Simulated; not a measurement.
# Zn3Eu, PBE: a self-consistent calculation at fixed positions

Program: an electronic-structure code (development build), plane waves with its own PAW datasets. The cell is a known structure type with other elements put in, at an estimated volume. It was generated, and needn't be a real material.

## Input

Lengths are in Å, energies in eV and positions fractional. Keys for the starting density, mixing and convergence are left out.

```yaml
crystal:
  lattice:
    - [4.366044, 0.0, 0.0]
    - [0.0, 4.366044, 0.0]
    - [0.0, 0.0, 4.366044]
  atoms:
    - { symbol: Zn, position: [0.0, 0.5, 0.5] }
    - { symbol: Zn, position: [0.5, 0.0, 0.5] }
    - { symbol: Zn, position: [0.5, 0.5, 0.0] }
    - { symbol: Eu, position: [0.0, 0.0, 0.0] }
kpoints:
  mp_grid: { grid: [4, 4, 4], shift: [0.5, 0.5, 0.5] }
magnetization:
  spin_polarized: false
scf:
  occupations: { method: fermi_dirac }
  lower_state_search: "off"
hamiltonian:
  pseudopotentials: { kind: paw }
  xc: pbe
basis:
  ecutwfc: 420
```

## Result

- Free energy: -18717.5572 eV per cell, -4679.3893 eV per atom (its zero depends on the PAW datasets)
- Energy extrapolated to zero smearing: -18717.1035 eV per cell
- Valence electrons: 53
- k-points at the start of the run: 4
- Spin: not polarised

Electrons near each atom are the smooth valence density's integral over a sphere (radii in Å: Zn 1.40, Eu 1.40). The spheres may overlap, only waves up to 11 Å⁻¹ are summed, and the values aren't ionic charges.

| Atom | Electrons |
|---|---|
| Zn 1 | 11.10 |
| Zn 2 | 11.10 |
| Zn 3 | 11.10 |
| Eu 4 | 14.76 |

Long-wave Fourier components of the smooth valence density, as its integral over the cell times exp(-iG·r), in electrons:

| h k l | d, Å | Re | Im |
|---|---|---|---|
| 0 0 1 | 4.366 | 2.57 | 0.00 |
| 0 1 0 | 4.366 | 2.57 | 0.00 |
| 1 0 0 | 4.366 | 2.57 | 0.00 |
| 0 1 1 | 3.087 | 1.25 | 0.00 |
| 0 1 -1 | 3.087 | 1.25 | 0.00 |
| 1 0 1 | 3.087 | 1.25 | 0.00 |
| 1 0 -1 | 3.087 | 1.25 | 0.00 |
| 1 1 0 | 3.087 | 1.25 | 0.00 |
| 1 -1 0 | 3.087 | 1.25 | 0.00 |
| 1 1 1 | 2.521 | 30.7 | 0.00 |
| 1 1 -1 | 2.521 | 30.7 | 0.00 |
| 1 -1 1 | 2.521 | 30.7 | 0.00 |
| 1 -1 -1 | 2.521 | 30.7 | 0.00 |
| 0 0 2 | 2.183 | 27.2 | 0.00 |

This state isn't known to be the ground state.
